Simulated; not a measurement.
# Cu4CdHo, LDA: a self-consistent calculation at fixed positions

Program: an electronic-structure code (development build), plane waves with its own PAW datasets. The cell is a slab in vacuum. It was generated, and needn't be a real material.

## Input

Lengths are in Å, energies in eV and positions fractional. Keys for the starting density, mixing and convergence are left out.

```yaml
crystal:
  lattice:
    - [5.223791, 0.0, 0.0]
    - [2.618705, -4.514688, 0.0]
    - [0.0, 0.0, 19.70896325]
  atoms:
    - { symbol: Cu, position: [0.632324, 0.642956, 0.56717434] }
    - { symbol: Cu, position: [0.63432, 0.157767, 0.56866959] }
    - { symbol: Cu, position: [0.475147, 0.482926, 0.45433119] }
    - { symbol: Cu, position: [0.130479, 0.650084, 0.56872414] }
    - { symbol: Cd, position: [0.148511, 0.145154, 0.48581831] }
    - { symbol: Ho, position: [0.799489, 0.818285, 0.43127586] }
kpoints:
  mp_grid: { grid: [4, 4, 1], shift: [0.5, 0.0, 0.0] }
magnetization:
  spin_polarized: false
scf:
  occupations: { method: fermi_dirac, width: 0.1438 }
  lower_state_search: "off"
hamiltonian:
  pseudopotentials: { kind: paw }
  xc: lda
efield:
  axis: 3
  dipole_correction: true
basis:
  ecutwfc: 420
```

## Result

- Free energy: -45434.7839 eV per cell, -7572.4640 eV per atom (its zero depends on the PAW datasets)
- Energy extrapolated to zero smearing: -45434.1927 eV per cell
- Valence electrons: 117
- k-points at the start of the run: 8
- Spin: not polarised

Electrons near each atom are the smooth valence density's integral over a sphere (radii in Å: Cu 1.40, Cd 1.40, Ho 1.40). The spheres may overlap, only waves up to 11 Å⁻¹ are summed, and the values aren't ionic charges.

| Atom | Electrons |
|---|---|
| Cu 1 | 18.33 |
| Cu 2 | 18.32 |
| Cu 3 | 18.31 |
| Cu 4 | 18.31 |
| Cd 5 | 18.74 |
| Ho 6 | 18.92 |

Long-wave Fourier components of the smooth valence density, as its integral over the cell times exp(-iG·r), in electrons:

| h k l | d, Å | Re | Im |
|---|---|---|---|
| 0 0 1 | 19.709 | -108 | 7.79 |
| 0 0 2 | 9.854 | 83.7 | -13.3 |
| 0 0 3 | 6.570 | -49.5 | 14.9 |
| 0 0 4 | 4.927 | 13.1 | -11.9 |
| 1 1 0 | 4.525 | 4.32 | 15.7 |
| 1 0 0 | 4.519 | -12.6 | 12.6 |
| 0 1 0 | 4.515 | -10.7 | 12.9 |
| 1 1 1 | 4.410 | -6.69 | -10.1 |
| 1 1 -1 | 4.410 | -1.98 | -15.9 |
| 1 0 1 | 4.404 | 10.9 | -12.9 |
| 1 0 -1 | 4.404 | 11.9 | -7.46 |
| 0 1 1 | 4.401 | 9.12 | -14.0 |
| 0 1 -1 | 4.401 | 10.3 | -6.97 |
| 1 1 2 | 4.112 | 8.60 | 0.76 |

This state isn't known to be the ground state.
